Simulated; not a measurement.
# Au4Cs4O4, r2SCAN: a self-consistent calculation at fixed positions

Program: an electronic-structure code (development build), plane waves with its own PAW datasets. The cell matches entry 8101136 of the Crystallography Open Database, at 1.022 times its volume per atom.

## Input

Lengths are in Å, energies in eV and positions fractional. Keys for the starting density, mixing and convergence are left out.

```yaml
crystal:
  lattice:
    - [-5.12009858, 5.12009858, 3.11162121]
    - [5.12009858, -5.12009858, 3.11162121]
    - [5.12009858, 5.12009858, -3.11162121]
  atoms:
    - { symbol: Au, position: [0.1464, 0.1464, 0.2928] }
    - { symbol: Au, position: [0.1464, 0.8536, 0.0] }
    - { symbol: Au, position: [0.8536, 0.8536, 0.7072] }
    - { symbol: Au, position: [0.8536, 0.1464, 0.0] }
    - { symbol: Cs, position: [0.5, 0.2007, 0.7007] }
    - { symbol: Cs, position: [0.2007, 0.5, 0.7007] }
    - { symbol: Cs, position: [0.5, 0.7993, 0.2993] }
    - { symbol: Cs, position: [0.7993, 0.5, 0.2993] }
    - { symbol: O, position: [0.0, 0.292, 0.292] }
    - { symbol: O, position: [0.292, 0.0, 0.292] }
    - { symbol: O, position: [0.0, 0.708, 0.708] }
    - { symbol: O, position: [0.708, 0.0, 0.708] }
kpoints:
  mp_grid: { grid: [4, 4, 3], shift: [0.5, 0.5, 0.0] }
magnetization:
  spin_polarized: false
scf:
  occupations: { method: fermi_dirac }
  lower_state_search: "off"
hamiltonian:
  pseudopotentials: { kind: paw }
  xc: r2scan
basis:
  ecutwfc: 500
```

## Result

- Free energy: -77672.6167 eV per cell, -6472.7181 eV per atom (its zero depends on the PAW datasets)
- Energy extrapolated to zero smearing: -77672.6167 eV per cell
- Valence electrons: 136
- k-points at the start of the run: 16
- Spin: not polarised

Electrons near each atom are the smooth valence density's integral over a sphere (radii in Å: Au 1.40, Cs 1.40, O 0.95). The spheres may overlap, only waves up to 11 Å⁻¹ are summed, and the values aren't ionic charges.

| Atom | Electrons |
|---|---|
| Au 1 | 17.86 |
| Au 2 | 17.86 |
| Au 3 | 17.86 |
| Au 4 | 17.86 |
| Cs 5 | 6.70 |
| Cs 6 | 6.70 |
| Cs 7 | 6.70 |
| Cs 8 | 6.70 |
| O 9 | 5.58 |
| O 10 | 5.58 |
| O 11 | 5.58 |
| O 12 | 5.58 |

Long-wave Fourier components of the smooth valence density, as the integral over the cell of the density times exp(-iG·r), in electrons:

| h k l | d, Å | Re | Im |
|---|---|---|---|
| 0 0 1 | 7.241 | 10.5 | 0.00 |
| 1 -1 0 | 7.241 | 10.5 | 0.00 |
| 0 1 0 | 5.318 | 39.0 | 0.00 |
| 0 1 -1 | 5.318 | 39.0 | 0.00 |
| 1 0 0 | 5.318 | 39.0 | 0.00 |
| 1 0 -1 | 5.318 | 39.0 | 0.00 |
| 1 -1 1 | 5.120 | -13.4 | 0.00 |
| 1 -1 -1 | 5.120 | -13.4 | 0.00 |
| 0 1 1 | 3.688 | -10.6 | 0.00 |
| 0 1 -2 | 3.688 | -10.6 | 0.00 |
| 1 0 1 | 3.688 | -10.6 | 0.00 |
| 1 0 -2 | 3.688 | -10.6 | 0.00 |
| 1 -2 0 | 3.688 | -10.6 | 0.00 |
| 1 -2 1 | 3.688 | -10.6 | 0.00 |

This state isn't known to be the ground state.
